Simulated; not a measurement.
# Cd3NIn, HSE06: a self-consistent calculation at fixed positions

Program: an electronic-structure code (development build), plane waves with its own PAW datasets. The cell is a known structure type with other elements put in, then strained and with its atoms displaced. It was generated, and needn't be a real material.

## Input

Lengths are in Å, energies in eV and positions fractional. Keys for the starting density, mixing and convergence are left out.

```yaml
crystal:
  lattice:
    - [4.578297, -0.053756, -0.037898]
    - [-0.053756, 4.641931, -0.060069]
    - [-0.037898, -0.060069, 4.509635]
  atoms:
    - { symbol: Cd, position: [0.512994, 0.535107, 0.010209] }
    - { symbol: Cd, position: [0.025218, 0.469466, 0.487344] }
    - { symbol: Cd, position: [0.519144, 0.983266, 0.472379] }
    - { symbol: "N", position: [0.491755, 0.463529, 0.543851] }
    - { symbol: In, position: [0.973894, 0.026436, 0.015329] }
kpoints:
  mp_grid: { grid: [2, 2, 2], shift: [0, 0, 0] }
magnetization:
  spin_polarized: false
scf:
  occupations: { method: gaussian, width: 0.1004 }
hamiltonian:
  pseudopotentials: { kind: paw }
  xc: hse06
basis:
  ecutwfc: 420
```

## Result

The hybrid ran on the mesh above. Its free energy and density were then corrected to a 4×4×4 mesh, by adding the change that a PBE run showed between the two meshes.

- Free energy: -30757.0534 eV per cell, -6151.4107 eV per atom (its zero depends on the PAW datasets)
- Valence electrons: 78
- k-points at the start of the run: 8
- Spin: not polarised

Electrons near each atom are the smooth valence density's integral over a sphere (radii in Å: Cd 1.40, N 1.02, In 1.40). The spheres may overlap, only waves up to 11 Å⁻¹ are summed, and the values aren't ionic charges.

| Atom | Electrons |
|---|---|
| Cd 1 | 18.79 |
| Cd 2 | 18.79 |
| Cd 3 | 18.77 |
| N 4 | 4.79 |
| In 5 | 11.45 |

Long-wave Fourier components of the smooth valence density, as its integral over the cell times exp(-iG·r), in electrons:

| h k l | d, Å | Re | Im |
|---|---|---|---|
| 0 1 0 | 4.640 | -10.3 | -0.43 |
| 1 0 0 | 4.577 | -11.0 | 2.14 |
| 0 0 1 | 4.508 | -10.5 | -5.03 |
| 1 -1 0 | 3.298 | -1.84 | 12.1 |
| 0 1 -1 | 3.277 | -2.76 | 6.04 |
| 1 0 -1 | 3.240 | -3.08 | 2.75 |
| 1 1 0 | 3.220 | -3.21 | -3.49 |
| 0 1 1 | 3.191 | -2.10 | 1.62 |
| 1 0 1 | 3.184 | -2.31 | 3.58 |
| 1 -1 1 | 2.670 | 40.3 | -0.07 |
| 1 1 -1 | 2.659 | 40.4 | -6.83 |
| 1 -1 -1 | 2.653 | 37.5 | -4.97 |
| 1 1 1 | 2.583 | 38.5 | -1.72 |
| 0 2 0 | 2.320 | 38.5 | 0.99 |

This state isn't known to be the ground state.
